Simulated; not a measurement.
# F12Ag2Pd2, PBE: a self-consistent calculation at fixed positions

Program: an electronic-structure code (development build), plane waves with its own PAW datasets. The cell is disordered. It was generated, and needn't be a real material.

## Input

Lengths are in Å, energies in eV and positions fractional. Keys for the starting density, mixing and convergence are left out.

```yaml
crystal:
  lattice:
    - [6.159966, -0.3152, -0.700944]
    - [0.510748, 5.437757, -0.190981]
    - [2.4499, 0.322938, 6.732505]
  atoms:
    - { symbol: F, position: [0.229545, 0.426776, 0.945543] }
    - { symbol: F, position: [0.754269, 0.648935, 0.661389] }
    - { symbol: F, position: [0.543138, 0.000111, 0.253516] }
    - { symbol: F, position: [0.308898, 0.269971, 0.311805] }
    - { symbol: Ag, position: [0.187711, 0.702645, 0.63381] }
    - { symbol: F, position: [0.605257, 0.710164, 0.415793] }
    - { symbol: F, position: [0.537368, 0.813738, 0.872642] }
    - { symbol: Ag, position: [0.655621, 0.270773, 0.924618] }
    - { symbol: F, position: [0.827189, 0.718435, 0.940216] }
    - { symbol: F, position: [0.315508, 0.178359, 0.71626] }
    - { symbol: F, position: [0.615166, 0.388622, 0.291609] }
    - { symbol: F, position: [0.545118, 0.419018, 0.59618] }
    - { symbol: F, position: [0.511743, 0.672379, 0.14022] }
    - { symbol: F, position: [0.926738, 0.463399, 0.120447] }
    - { symbol: Pd, position: [0.837806, 0.078407, 0.477051] }
    - { symbol: Pd, position: [0.136116, 0.965364, 0.051398] }
kpoints:
  mp_grid: { grid: [3, 4, 3], shift: [0.0, 0.5, 0.5] }
magnetization:
  spin_polarized: false
scf:
  occupations: { method: fermi_dirac }
  lower_state_search: "off"
hamiltonian:
  pseudopotentials: { kind: paw }
  xc: pbe
basis:
  ecutwfc: 420
```

## Result

- Free energy: -38789.4163 eV per cell, -2424.3385 eV per atom (its zero depends on the PAW datasets)
- Energy extrapolated to zero smearing: -38788.9588 eV per cell
- Valence electrons: 158
- k-points at the start of the run: 18
- Spin: not polarised

Electrons near each atom are the smooth valence density's integral over a sphere (radii in Å: F 0.96, Ag 1.40, Pd 1.40). The spheres may overlap, only waves up to 11 Å⁻¹ are summed, and the values aren't ionic charges.

| Atom | Electrons |
|---|---|
| F 1 | 6.47 |
| F 2 | 6.48 |
| F 3 | 6.43 |
| F 4 | 6.44 |
| Ag 5 | 17.60 |
| F 6 | 6.44 |
| F 7 | 6.45 |
| Ag 8 | 17.59 |
| F 9 | 6.46 |
| F 10 | 6.47 |
| F 11 | 6.41 |
| F 12 | 6.46 |
| F 13 | 6.42 |
| F 14 | 6.42 |
| Pd 15 | 16.60 |
| Pd 16 | 16.54 |

Long-wave Fourier components of the smooth valence density, as its integral over the cell times exp(-iG·r), in electrons:

| h k l | d, Å | Re | Im |
|---|---|---|---|
| 0 0 1 | 6.974 | 8.90 | 6.37 |
| 1 0 0 | 6.036 | -15.1 | 10.4 |
| 0 1 0 | 5.456 | 0.15 | 0.99 |
| 1 0 1 | 5.190 | 6.98 | -1.21 |
| 0 1 1 | 4.370 | -10.3 | -13.3 |
| 0 1 -1 | 4.228 | 9.13 | 3.32 |
| 1 1 0 | 4.124 | 20.1 | 3.90 |
| 1 0 -1 | 4.121 | -4.66 | -8.04 |
| 1 -1 0 | 3.975 | 3.29 | -12.6 |
| 1 1 1 | 3.873 | -21.5 | -9.50 |
| 1 -1 1 | 3.657 | 3.58 | -25.3 |
| 0 0 2 | 3.487 | 18.9 | -5.35 |
| 1 0 2 | 3.373 | -5.07 | -5.37 |
| 1 1 -1 | 3.296 | 4.64 | -16.1 |

This state isn't known to be the ground state.
